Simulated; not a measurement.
# F6NaMnCs2, PBE: a self-consistent calculation at fixed positions

Program: an electronic-structure code (development build), plane waves with its own PAW datasets. The cell is strained, with displaced atoms. It was generated, and needn't be a real material.

## Input

Lengths are in Å, energies in eV and positions fractional. Keys for the starting density, mixing and convergence are left out.

```yaml
crystal:
  lattice:
    - [0.012063, 4.270546, 4.456083]
    - [4.425721, -0.008284, 4.47643]
    - [4.426197, 4.291368, -0.008759]
  atoms:
    - { symbol: F, position: [0.782693, 0.239382, 0.206717] }
    - { symbol: F, position: [0.217809, 0.79115, 0.170411] }
    - { symbol: F, position: [0.187822, 0.805561, 0.775727] }
    - { symbol: F, position: [0.723758, 0.205292, 0.821485] }
    - { symbol: F, position: [0.272212, 0.208284, 0.784045] }
    - { symbol: F, position: [0.749712, 0.81664, 0.215097] }
    - { symbol: Na, position: [0.517771, 0.52334, 0.476901] }
    - { symbol: Mn, position: [0.990317, 0.043045, 0.969562] }
    - { symbol: Cs, position: [0.240623, 0.26166, 0.238755] }
    - { symbol: Cs, position: [0.70974, 0.755663, 0.734575] }
kpoints:
  mp_grid: { grid: [4, 4, 4], shift: [0.0, 0.5, 0.5] }
magnetization:
  spin_polarized: false
scf:
  occupations: { method: fermi_dirac }
  lower_state_search: "off"
hamiltonian:
  pseudopotentials: { kind: paw }
  xc: pbe
basis:
  ecutwfc: 420
```

## Result

- Free energy: -21584.7359 eV per cell, -2158.4736 eV per atom (its zero depends on the PAW datasets)
- Energy extrapolated to zero smearing: -21584.5489 eV per cell
- Valence electrons: 84
- k-points at the start of the run: 32
- Spin: not polarised

Electrons near each atom are the smooth valence density's integral over a sphere (radii in Å: F 0.96, Na 1.40, Mn 1.40, Cs 1.40). The spheres may overlap, only waves up to 11 Å⁻¹ are summed, and the values aren't ionic charges.

| Atom | Electrons |
|---|---|
| F 1 | 6.70 |
| F 2 | 6.72 |
| F 3 | 6.70 |
| F 4 | 6.73 |
| F 5 | 6.68 |
| F 6 | 6.68 |
| Na 7 | 8.22 |
| Mn 8 | 15.34 |
| Cs 9 | 6.72 |
| Cs 10 | 6.72 |

Long-wave Fourier components of the smooth valence density, as its integral over the cell times exp(-iG·r), in electrons:

| h k l | d, Å | Re | Im |
|---|---|---|---|
| 0 0 1 | 5.081 | 16.2 | 1.57 |
| 0 1 0 | 5.080 | 14.9 | -2.89 |
| 1 1 1 | 5.067 | 11.6 | 1.48 |
| 1 0 0 | 5.048 | 6.99 | 1.92 |
| 1 1 0 | 4.471 | 21.3 | -1.96 |
| 0 1 1 | 4.420 | 22.6 | -0.78 |
| 1 0 1 | 4.285 | 23.0 | -0.40 |
| 1 2 1 | 3.147 | 13.2 | 2.45 |
| 1 0 -1 | 3.139 | 12.5 | -0.59 |
| 0 1 -1 | 3.104 | 15.3 | -8.73 |
| 2 1 1 | 3.083 | 12.8 | 0.20 |
| 1 1 2 | 3.081 | 15.1 | -0.64 |
| 1 -1 0 | 3.072 | 12.9 | 0.89 |
| 1 2 0 | 2.688 | 3.69 | 0.21 |

This state isn't known to be the ground state.
